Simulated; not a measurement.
# H7S4, r2SCAN: a self-consistent calculation at fixed positions

Program: an electronic-structure code (development build), plane waves with its own PAW datasets. The cell is a crystal's, with a point defect. It was generated, and needn't be a real material.

## Input

Lengths are in Å, energies in eV and positions fractional. Keys for the starting density, mixing and convergence are left out.

```yaml
crystal:
  lattice:
    - [-5.663222, 3.013245, 2.784875]
    - [2.827092, -2.974899, 5.522365]
    - [2.81795, 2.979202, 0.006722]
  atoms:
    - { symbol: H, position: [0.137769, 0.209275, 0.570572] }
    - { symbol: H, position: [0.603628, 0.92397, 0.764822] }
    - { symbol: H, position: [0.607622, 0.421418, 0.320943] }
    - { symbol: H, position: [0.369302, 0.566157, 0.711123] }
    - { symbol: H, position: [0.377772, 0.0539, 0.197158] }
    - { symbol: H, position: [0.873953, 0.312661, 0.927678] }
    - { symbol: H, position: [0.854791, 0.820307, 0.435116] }
    - { symbol: S, position: [0.988356, 0.00826, 0.97055] }
    - { symbol: S, position: [0.023424, 0.500498, 0.518473] }
    - { symbol: S, position: [0.487743, 0.754328, 0.267453] }
    - { symbol: S, position: [0.511844, 0.265543, 0.721516] }
kpoints:
  mp_grid: { grid: [3, 3, 5], shift: [0.5, 0.5, 0.0] }
magnetization:
  spin_polarized: false
scf:
  occupations: { method: gaussian, width: 0.037 }
  lower_state_search: "off"
hamiltonian:
  pseudopotentials: { kind: paw }
  xc: r2scan
basis:
  ecutwfc: 500
```

## Result

- Free energy: -3717.7772 eV per cell, -337.9797 eV per atom (its zero depends on the PAW datasets)
- Energy extrapolated to zero smearing: -3717.7746 eV per cell
- Valence electrons: 31
- k-points at the start of the run: 23
- Spin: not polarised

Electrons near each atom are the smooth valence density's integral over a sphere (radii in Å: H 0.66, S 1.32). The spheres may overlap, only waves up to 11 Å⁻¹ are summed, and the values aren't ionic charges.

| Atom | Electrons |
|---|---|
| H 1 | 0.37 |
| H 2 | 0.38 |
| H 3 | 0.39 |
| H 4 | 0.37 |
| H 5 | 0.37 |
| H 6 | 0.37 |
| H 7 | 0.37 |
| S 8 | 4.80 |
| S 9 | 4.78 |
| S 10 | 4.81 |
| S 11 | 4.84 |

Long-wave Fourier components of the smooth valence density, as its integral over the cell times exp(-iG·r), in electrons:

| h k l | d, Å | Re | Im |
|---|---|---|---|
| 0 1 0 | 6.719 | -0.07 | -1.02 |
| 1 0 0 | 6.628 | -0.86 | 0.07 |
| 1 -1 0 | 5.320 | 0.26 | 1.72 |
| 1 1 0 | 4.284 | 0.47 | 0.03 |
| 0 0 1 | 3.964 | -1.90 | 1.48 |
| 1 0 -1 | 3.862 | 1.19 | -0.32 |
| 0 1 -1 | 3.546 | 0.23 | 0.02 |
| 1 -1 -1 | 3.413 | 0.63 | -0.16 |
| 0 2 0 | 3.359 | 0.26 | 1.24 |
| 2 0 0 | 3.314 | 11.4 | 0.15 |
| 0 1 1 | 3.297 | 11.3 | -0.73 |
| 1 -2 0 | 3.293 | 11.5 | 0.28 |
| 1 1 -1 | 3.287 | 11.4 | -1.72 |
| 2 -1 0 | 3.261 | 1.27 | 1.42 |

This state isn't known to be the ground state.
